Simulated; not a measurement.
# Mn4Ge2, BLYP: a self-consistent calculation at fixed positions

Program: an electronic-structure code (development build), plane waves with its own PAW datasets. The cell is a known structure type with other elements put in, at an estimated volume. It was generated, and needn't be a real material.

## Input

Lengths are in Å, energies in eV and positions fractional. Keys for the starting density, mixing and convergence are left out.

```yaml
crystal:
  lattice:
    - [3.67560092, 0.0, 0.0]
    - [0.0, 3.67560092, 0.0]
    - [0.0, 0.0, 6.05303686]
  atoms:
    - { symbol: Mn, position: [0.0, 0.0, 0.0] }
    - { symbol: Mn, position: [0.5, 0.5, 0.0] }
    - { symbol: Mn, position: [0.0, 0.5, 0.33] }
    - { symbol: Mn, position: [0.5, 0.0, 0.67] }
    - { symbol: Ge, position: [0.0, 0.5, 0.735] }
    - { symbol: Ge, position: [0.5, 0.0, 0.265] }
kpoints:
  mp_grid: { grid: [5, 5, 3], shift: [0.5, 0.5, 0.0] }
magnetization:
  spin_polarized: false
scf:
  occupations: { method: fermi_dirac }
  lower_state_search: "off"
hamiltonian:
  pseudopotentials: { kind: paw }
  xc: blyp
basis:
  ecutwfc: 420
```

## Result

- Free energy: -24233.2968 eV per cell, -4038.8828 eV per atom (its zero depends on the PAW datasets)
- Energy extrapolated to zero smearing: -24233.1259 eV per cell
- Valence electrons: 88
- k-points at the start of the run: 12
- Spin: not polarised

Electrons near each atom are the smooth valence density's integral over a sphere (radii in Å: Mn 1.40, Ge 1.40). The spheres may overlap, only waves up to 11 Å⁻¹ are summed, and the values aren't ionic charges.

| Atom | Electrons |
|---|---|
| Mn 1 | 15.00 |
| Mn 2 | 15.00 |
| Mn 3 | 14.51 |
| Mn 4 | 14.51 |
| Ge 5 | 13.48 |
| Ge 6 | 13.48 |

Long-wave Fourier components of the smooth valence density, as its integral over the cell times exp(-iG·r), in electrons:

| h k l | d, Å | Re | Im |
|---|---|---|---|
| 0 0 1 | 6.053 | 11.7 | 0.00 |
| 0 1 1 | 3.142 | 0.00 | -1.01 |
| 0 1 -1 | 3.142 | 0.00 | 1.01 |
| 1 0 1 | 3.142 | 0.00 | 1.01 |
| 1 0 -1 | 3.142 | 0.00 | -1.01 |
| 0 0 2 | 3.026 | -9.41 | 0.00 |
| 1 1 0 | 2.599 | -17.8 | 0.00 |
| 1 -1 0 | 2.599 | -17.8 | 0.00 |
| 1 1 1 | 2.388 | 27.8 | 0.00 |
| 1 1 -1 | 2.388 | 27.8 | 0.00 |
| 1 -1 1 | 2.388 | 27.8 | 0.00 |
| 1 -1 -1 | 2.388 | 27.8 | 0.00 |
| 0 1 2 | 2.336 | 0.00 | -11.5 |
| 0 1 -2 | 2.336 | 0.00 | 11.5 |

This state isn't known to be the ground state.
